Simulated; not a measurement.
# O8P2Nd2, r2SCAN: a self-consistent calculation at fixed positions

Program: an electronic-structure code (development build), plane waves with its own PAW datasets. The cell is a known structure type with other elements put in, then strained and with its atoms displaced. It was generated, and needn't be a real material.

## Input

Lengths are in Å, energies in eV and positions fractional. Keys for the starting density, mixing and convergence are left out.

```yaml
crystal:
  lattice:
    - [2.907378, 4.25752, -0.016902]
    - [2.892674, -4.247672, -0.000269]
    - [0.02057, 0.013345, -6.790734]
  atoms:
    - { symbol: O, position: [0.701048, 0.781601, 0.753171] }
    - { symbol: O, position: [0.302423, 0.223171, 0.244094] }
    - { symbol: O, position: [0.784186, 0.70426, 0.247922] }
    - { symbol: O, position: [0.21766, 0.285925, 0.747759] }
    - { symbol: P, position: [0.340687, 0.634493, 0.740565] }
    - { symbol: P, position: [0.641937, 0.358659, 0.253049] }
    - { symbol: Nd, position: [0.001808, 0.004505, 0.003838] }
    - { symbol: Nd, position: [0.006864, 0.017305, 0.50387] }
    - { symbol: O, position: [0.240376, 0.75585, 0.950209] }
    - { symbol: O, position: [0.756685, 0.232746, 0.454535] }
    - { symbol: O, position: [0.754955, 0.232287, 0.049444] }
    - { symbol: O, position: [0.228942, 0.748837, 0.555756] }
kpoints:
  mp_grid: { grid: [4, 4, 3], shift: [0.0, 0.0, 0.5] }
magnetization:
  spin_polarized: false
scf:
  occupations: { method: fermi_dirac }
  lower_state_search: standard
hamiltonian:
  pseudopotentials: { kind: paw }
  xc: r2scan
basis:
  ecutwfc: 500
```

## Result

- Free energy: -20762.6198 eV per cell, -1730.2183 eV per atom (its zero depends on the PAW datasets)
- Energy extrapolated to zero smearing: -20762.3799 eV per cell
- Valence electrons: 86
- k-points at the start of the run: 26
- Spin: not polarised

Electrons near each atom are the smooth valence density's integral over a sphere (radii in Å: O 0.95, P 1.39, Nd 1.40). The spheres may overlap, only waves up to 11 Å⁻¹ are summed, and the values aren't ionic charges.

| Atom | Electrons |
|---|---|
| O 1 | 5.78 |
| O 2 | 5.88 |
| O 3 | 5.84 |
| O 4 | 5.87 |
| P 5 | 7.33 |
| P 6 | 7.20 |
| Nd 7 | 11.94 |
| Nd 8 | 11.96 |
| O 9 | 5.79 |
| O 10 | 5.82 |
| O 11 | 5.81 |
| O 12 | 5.89 |

Long-wave Fourier components of the smooth valence density, as the integral over the cell of the density times exp(-iG·r), in electrons:

| h k l | d, Å | Re | Im |
|---|---|---|---|
| 0 0 1 | 6.791 | 0.11 | 0.40 |
| 1 0 0 | 4.799 | 16.7 | -0.61 |
| 0 1 0 | 4.784 | 16.5 | -1.43 |
| 1 -1 0 | 4.253 | 14.6 | 0.79 |
| 1 0 1 | 3.933 | 9.96 | 0.73 |
| 0 1 1 | 3.916 | -9.58 | 0.88 |
| 1 0 -1 | 3.906 | -10.7 | -0.20 |
| 0 1 -1 | 3.906 | 10.4 | 0.67 |
| 1 -1 1 | 3.611 | -12.1 | -0.81 |
| 1 -1 -1 | 3.598 | 12.5 | -0.17 |
| 0 0 2 | 3.395 | 7.74 | -1.80 |
| 1 1 0 | 2.900 | 15.1 | 0.34 |
| 1 0 2 | 2.781 | 14.5 | -0.65 |
| 0 1 2 | 2.772 | 14.6 | -1.35 |

This state isn't known to be the ground state. Spin polarisation was switched off, and a magnetic state may lie much lower.
